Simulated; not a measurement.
# TiRb2Cl6, PBE: a self-consistent calculation at fixed positions

Program: an electronic-structure code (development build), plane waves with its own PAW datasets. The cell is a known structure type with other elements put in, at an estimated volume. It was generated, and needn't be a real material.

## Input

Lengths are in Å, energies in eV and positions fractional. Keys for the starting density, mixing and convergence are left out.

```yaml
crystal:
  lattice:
    - [0.0, 5.084894, 5.084894]
    - [5.084894, 0.0, 5.084894]
    - [5.084894, 5.084894, 0.0]
  atoms:
    - { symbol: Ti, position: [0.0, 0.0, 0.0] }
    - { symbol: Rb, position: [0.25, 0.25, 0.25] }
    - { symbol: Rb, position: [0.75, 0.75, 0.75] }
    - { symbol: Cl, position: [0.77, 0.23, 0.23] }
    - { symbol: Cl, position: [0.23, 0.77, 0.23] }
    - { symbol: Cl, position: [0.23, 0.77, 0.77] }
    - { symbol: Cl, position: [0.77, 0.23, 0.77] }
    - { symbol: Cl, position: [0.23, 0.23, 0.77] }
    - { symbol: Cl, position: [0.77, 0.77, 0.23] }
kpoints:
  mp_grid: { grid: [3, 3, 3], shift: [0.0, 0.0, 0.0] }
magnetization:
  spin_polarized: false
scf:
  occupations: { method: fermi_dirac }
  lower_state_search: "off"
hamiltonian:
  pseudopotentials: { kind: paw }
  xc: pbe
basis:
  ecutwfc: 420
```

## Result

- Free energy: -15527.7761 eV per cell, -1725.3085 eV per atom (its zero depends on the PAW datasets)
- Energy extrapolated to zero smearing: -15527.7761 eV per cell
- Valence electrons: 72
- k-points at the start of the run: 4
- Spin: not polarised

Electrons near each atom are the smooth valence density's integral over a sphere (radii in Å: Ti 1.40, Rb 1.40, Cl 1.28). The spheres may overlap, only waves up to 11 Å⁻¹ are summed, and the values aren't ionic charges.

| Atom | Electrons |
|---|---|
| Ti 1 | 11.10 |
| Rb 2 | 7.43 |
| Rb 3 | 7.43 |
| Cl 4 | 6.23 |
| Cl 5 | 6.23 |
| Cl 6 | 6.23 |
| Cl 7 | 6.23 |
| Cl 8 | 6.23 |
| Cl 9 | 6.23 |

Long-wave Fourier components of the smooth valence density, as its integral over the cell times exp(-iG·r), in electrons:

| h k l | d, Å | Re | Im |
|---|---|---|---|
| 0 0 1 | 5.872 | 14.5 | 0.00 |
| 0 1 0 | 5.872 | 14.5 | 0.00 |
| 1 0 0 | 5.872 | 14.5 | 0.00 |
| 1 1 1 | 5.872 | 14.5 | 0.00 |
| 0 1 1 | 5.085 | 8.06 | 0.00 |
| 1 0 1 | 5.085 | 8.06 | 0.00 |
| 1 1 0 | 5.085 | 8.06 | 0.00 |
| 0 1 -1 | 3.596 | 10.0 | 0.00 |
| 1 0 -1 | 3.596 | 10.0 | 0.00 |
| 1 1 2 | 3.596 | 10.0 | 0.00 |
| 1 2 1 | 3.596 | 10.0 | 0.00 |
| 1 -1 0 | 3.596 | 10.0 | 0.00 |
| 2 1 1 | 3.596 | 10.0 | 0.00 |
| 0 1 2 | 3.066 | 6.35 | 0.00 |

This state isn't known to be the ground state.
